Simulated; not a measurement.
# HCo5, PBE: a self-consistent calculation at fixed positions

Program: an electronic-structure code (development build), plane waves with its own PAW datasets. The cell is a known structure type with other elements put in, at an estimated volume. It was generated, and needn't be a real material.

## Input

Lengths are in Å, energies in eV and positions fractional. Keys for the starting density, mixing and convergence are left out.

```yaml
crystal:
  lattice:
    - [4.511129, 0.0, 0.0]
    - [-2.255565, 3.906755, 0.0]
    - [0.0, 0.0, 3.703904]
  atoms:
    - { symbol: H, position: [0.0, 0.0, 0.0] }
    - { symbol: Co, position: [0.5, 0.0, 0.5] }
    - { symbol: Co, position: [0.5, 0.5, 0.5] }
    - { symbol: Co, position: [0.0, 0.5, 0.5] }
    - { symbol: Co, position: [0.3333, 0.6667, 0.0] }
    - { symbol: Co, position: [0.6666, 0.3333, 0.0] }
kpoints:
  mp_grid: { grid: [5, 5, 5], shift: [0.0, 0.0, 0.5] }
magnetization:
  spin_polarized: false
scf:
  occupations: { method: fermi_dirac }
  lower_state_search: "off"
hamiltonian:
  pseudopotentials: { kind: paw }
  xc: pbe
total_charge: 1
basis:
  ecutwfc: 420
```

## Result

- Free energy: -25654.7242 eV per cell, -4275.7874 eV per atom (its zero depends on the PAW datasets)
- Energy extrapolated to zero smearing: -25654.4528 eV per cell
- Valence electrons: 85
- k-points at the start of the run: 27
- Spin: not polarised

Electrons near each atom are the smooth valence density's integral over a sphere (radii in Å: H 0.66, Co 1.39). The spheres may overlap, only waves up to 11 Å⁻¹ are summed, and the values aren't ionic charges.

| Atom | Electrons |
|---|---|
| H 1 | 0.36 |
| Co 2 | 17.26 |
| Co 3 | 17.25 |
| Co 4 | 17.25 |
| Co 5 | 16.96 |
| Co 6 | 16.96 |

Long-wave Fourier components of the smooth valence density, as its integral over the cell times exp(-iG·r), in electrons:

| h k l | d, Å | Re | Im |
|---|---|---|---|
| 0 1 0 | 3.907 | -27.3 | 0.00 |
| 1 0 0 | 3.907 | -27.3 | 0.00 |
| 1 -1 0 | 3.907 | -27.3 | 0.00 |
| 0 0 1 | 3.704 | -13.2 | 0.00 |
| 0 1 1 | 2.688 | 0.49 | 0.00 |
| 0 1 -1 | 2.688 | 0.49 | 0.00 |
| 1 -1 1 | 2.688 | 0.48 | 0.00 |
| 1 -1 -1 | 2.688 | 0.48 | 0.00 |
| 1 0 1 | 2.688 | 0.48 | 0.00 |
| 1 0 -1 | 2.688 | 0.48 | 0.00 |
| 1 1 0 | 2.256 | 10.9 | 0.01 |
| 1 -2 0 | 2.256 | 10.9 | 0.01 |
| 2 -1 0 | 2.256 | 10.9 | 0.01 |
| 0 2 0 | 1.953 | 18.9 | 0.00 |

This state isn't known to be the ground state.
